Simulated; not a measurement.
# Cd4P6Cl2Hg, a composed functional: a self-consistent calculation at fixed positions

Program: an electronic-structure code (development build), plane waves with its own PAW datasets. The cell is a crystal's, with a point defect. It was generated, and needn't be a real material.

## Input

Lengths are in Å, energies in eV and positions fractional. Keys for the starting density, mixing and convergence are left out.

```yaml
crystal:
  lattice:
    - [4.130914, 4.65793, 0.003766]
    - [4.143771, -4.669335, -0.000464]
    - [1.466702, -0.00552, -7.715039]
  atoms:
    - { symbol: Cd, position: [0.165845, 0.841926, 0.989142] }
    - { symbol: Cd, position: [0.847433, 0.175764, 0.511444] }
    - { symbol: Cd, position: [0.60485, 0.369247, 0.905491] }
    - { symbol: Cd, position: [0.351783, 0.681045, 0.399902] }
    - { symbol: P, position: [0.136795, 0.062909, 0.694732] }
    - { symbol: P, position: [0.061725, 0.165385, 0.175853] }
    - { symbol: P, position: [0.063214, 0.477231, 0.936853] }
    - { symbol: P, position: [0.426394, 0.0379, 0.46269] }
    - { symbol: P, position: [0.402662, 0.317458, 0.242407] }
    - { symbol: P, position: [0.320447, 0.411152, 0.73593] }
    - { symbol: Cl, position: [0.627543, 0.944161, 0.008823] }
    - { symbol: Cl, position: [0.901149, 0.623309, 0.509523] }
    - { symbol: Hg, position: [0.511211, 0.781199, 0.766677] }
kpoints:
  mp_grid: { grid: [3, 3, 3], shift: [0.5, 0.5, 0.0] }
magnetization:
  spin_polarized: false
scf:
  occupations: { method: methfessel_paxton, width: 0.0253 }
  lower_state_search: "off"
hamiltonian:
  pseudopotentials: { kind: paw }
  xc: { exchange: { rpw86: 0.87, rpbe: 0.13 }, correlation: lda }
basis:
  ecutwfc: 420
```

## Result

- Free energy: -54306.2632 eV per cell, -4177.4049 eV per atom (its zero depends on the PAW datasets)
- Energy extrapolated to zero smearing: -54306.2632 eV per cell
- Valence electrons: 144
- k-points at the start of the run: 14
- Spin: not polarised

Electrons near each atom are the smooth valence density's integral over a sphere (radii in Å: Cd 1.40, P 1.39, Cl 1.28, Hg 1.40). The spheres may overlap, only waves up to 11 Å⁻¹ are summed, and the values aren't ionic charges.

| Atom | Electrons |
|---|---|
| Cd 1 | 18.87 |
| Cd 2 | 18.67 |
| Cd 3 | 18.81 |
| Cd 4 | 18.76 |
| P 5 | 4.51 |
| P 6 | 4.34 |
| P 7 | 4.59 |
| P 8 | 4.62 |
| P 9 | 4.48 |
| P 10 | 4.80 |
| Cl 11 | 6.32 |
| Cl 12 | 6.22 |
| Hg 13 | 18.83 |

Long-wave Fourier components of the smooth valence density, as its integral over the cell times exp(-iG·r), in electrons:

| h k l | d, Å | Re | Im |
|---|---|---|---|
| 0 0 1 | 7.716 | 2.33 | 21.2 |
| 0 1 0 | 6.136 | 3.42 | 13.7 |
| 1 0 0 | 6.121 | -20.9 | -8.62 |
| 0 1 1 | 5.172 | -2.34 | 5.10 |
| 1 0 1 | 5.159 | -20.0 | -21.1 |
| 1 -1 0 | 4.664 | -20.9 | 13.7 |
| 0 1 -1 | 4.503 | 3.47 | 6.05 |
| 1 0 -1 | 4.499 | 4.58 | 6.18 |
| 1 1 0 | 4.065 | 44.1 | -15.3 |
| 1 -1 -1 | 3.993 | 4.95 | -39.5 |
| 1 -1 1 | 3.990 | 7.45 | -34.9 |
| 1 1 1 | 3.909 | 11.6 | 4.88 |
| 0 0 2 | 3.858 | 31.1 | 29.4 |
| 0 1 2 | 3.496 | -2.64 | -22.3 |

This state isn't known to be the ground state.
